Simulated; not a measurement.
# Ba2I2F2, revPBE: a self-consistent calculation at fixed positions

Program: an electronic-structure code (development build), plane waves with its own PAW datasets. The cell is a known structure type with other elements put in, at an estimated volume, with no exact symmetry. It was generated, and needn't be a real material.

## Input

Lengths are in Å, energies in eV and positions fractional. Keys for the starting density, mixing and convergence are left out.

```yaml
crystal:
  lattice:
    - [4.64026453, 0.04090049, -0.03852409]
    - [0.04090049, 4.64431975, -0.0252409]
    - [-0.06590617, -0.04318199, 8.15793257]
  atoms:
    - { symbol: Ba, position: [0.228622, 0.263904, 0.173932] }
    - { symbol: Ba, position: [0.713708, 0.715262, 0.832227] }
    - { symbol: I, position: [0.265705, 0.257028, 0.663412] }
    - { symbol: I, position: [0.7774, 0.788675, 0.344073] }
    - { symbol: F, position: [0.728436, 0.247078, 9.0e-05] }
    - { symbol: F, position: [0.253764, 0.779756, 0.016123] }
kpoints:
  mp_grid: { grid: [4, 4, 3], shift: [0.5, 0.0, 0.0] }
magnetization:
  spin_polarized: false
scf:
  occupations: { method: methfessel_paxton, width: 0.1448 }
  lower_state_search: "off"
hamiltonian:
  pseudopotentials: { kind: paw }
  xc: revpbe
basis:
  ecutwfc: 420
```

## Result

- Free energy: -28582.7429 eV per cell, -4763.7905 eV per atom (its zero depends on the PAW datasets)
- Energy extrapolated to zero smearing: -28582.7429 eV per cell
- Valence electrons: 68
- k-points at the start of the run: 24
- Spin: not polarised

Electrons near each atom are the smooth valence density's integral over a sphere (radii in Å: Ba 1.40, I 1.40, F 0.96). The spheres may overlap, only waves up to 11 Å⁻¹ are summed, and the values aren't ionic charges.

| Atom | Electrons |
|---|---|
| Ba 1 | 7.35 |
| Ba 2 | 7.35 |
| I 3 | 15.18 |
| I 4 | 15.18 |
| F 5 | 6.71 |
| F 6 | 6.71 |

Long-wave Fourier components of the smooth valence density, as the integral over the cell of the density times exp(-iG·r), in electrons:

| h k l | d, Å | Re | Im |
|---|---|---|---|
| 0 0 1 | 8.157 | 4.66 | -0.47 |
| 0 1 0 | 4.644 | 2.15 | -0.61 |
| 1 0 0 | 4.639 | -0.61 | -0.29 |
| 0 0 2 | 4.078 | -4.09 | -0.54 |
| 1 0 -1 | 4.061 | -13.2 | 4.21 |
| 0 1 -1 | 4.054 | -13.3 | 3.39 |
| 0 1 1 | 4.017 | 11.6 | -4.01 |
| 1 0 1 | 4.005 | 9.50 | -4.82 |
| 1 1 0 | 3.311 | -17.2 | 3.76 |
| 1 -1 0 | 3.254 | 18.0 | -0.53 |
| 1 1 -1 | 3.088 | 15.1 | -3.17 |
| 1 0 -2 | 3.088 | 24.8 | -0.24 |
| 0 1 -2 | 3.080 | 24.4 | -1.04 |
| 0 1 2 | 3.049 | -22.1 | 3.14 |

This state isn't known to be the ground state.
